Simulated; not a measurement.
# Se2NdIn, a composed functional: a self-consistent calculation at fixed positions

Program: an electronic-structure code (development build), plane waves with its own PAW datasets. The cell is a known structure type with other elements put in, then strained and with its atoms displaced. It was generated, and needn't be a real material.

## Input

Lengths are in Å, energies in eV and positions fractional. Keys for the starting density, mixing and convergence are left out.

```yaml
crystal:
  lattice:
    - [1.999363, 3.48687, -0.001275]
    - [-2.017499, 3.497341, 0.008265]
    - [-0.011366, -2.320706, 7.306972]
  atoms:
    - { symbol: Se, position: [0.242555, 0.249431, 0.713881] }
    - { symbol: Se, position: [0.79806, 0.71287, 0.304132] }
    - { symbol: Nd, position: [0.452125, 0.470504, 0.505442] }
    - { symbol: In, position: [0.983208, 0.04635, 0.02623] }
kpoints:
  mp_grid: { grid: [5, 5, 3], shift: [0.5, 0.5, 0.5] }
magnetization:
  spin_polarized: false
scf:
  occupations: { method: fermi_dirac }
  lower_state_search: standard
hamiltonian:
  pseudopotentials: { kind: paw }
  xc: { exchange: r2scan, correlation: pbe }
basis:
  ecutwfc: 500
```

## Result

- Free energy: -23912.7852 eV per cell, -5978.1963 eV per atom (its zero depends on the PAW datasets)
- Energy extrapolated to zero smearing: -23912.6214 eV per cell
- Valence electrons: 59
- k-points at the start of the run: 38
- Spin: not polarised

Electrons near each atom are the smooth valence density's integral over a sphere (radii in Å: Se 1.40, Nd 1.40, In 1.40). The spheres may overlap, only waves up to 11 Å⁻¹ are summed, and the values aren't ionic charges.

| Atom | Electrons |
|---|---|
| Se 1 | 15.27 |
| Se 2 | 15.32 |
| Nd 3 | 11.77 |
| In 4 | 11.29 |

Long-wave Fourier components of the smooth valence density, as its integral over the cell times exp(-iG·r), in electrons:

| h k l | d, Å | Re | Im |
|---|---|---|---|
| 0 0 1 | 7.309 | -8.88 | -0.98 |
| 0 0 2 | 3.655 | -4.12 | -1.04 |
| 0 1 0 | 3.449 | -2.15 | -4.12 |
| 1 1 -1 | 3.447 | 7.12 | -3.74 |
| 1 0 0 | 3.430 | 5.21 | -1.96 |
| 1 1 0 | 3.329 | -8.71 | 2.21 |
| 0 1 -1 | 3.321 | -5.83 | -3.14 |
| 1 0 -1 | 3.315 | -8.26 | 6.28 |
| 0 1 1 | 2.951 | 34.4 | -0.94 |
| 1 1 -2 | 2.943 | 31.5 | 6.37 |
| 1 0 1 | 2.930 | 32.5 | -2.30 |
| 1 1 1 | 2.735 | 8.27 | -5.40 |
| 1 0 -2 | 2.727 | 8.80 | 0.66 |
| 0 1 -2 | 2.724 | 14.0 | 1.80 |

This state isn't known to be the ground state.
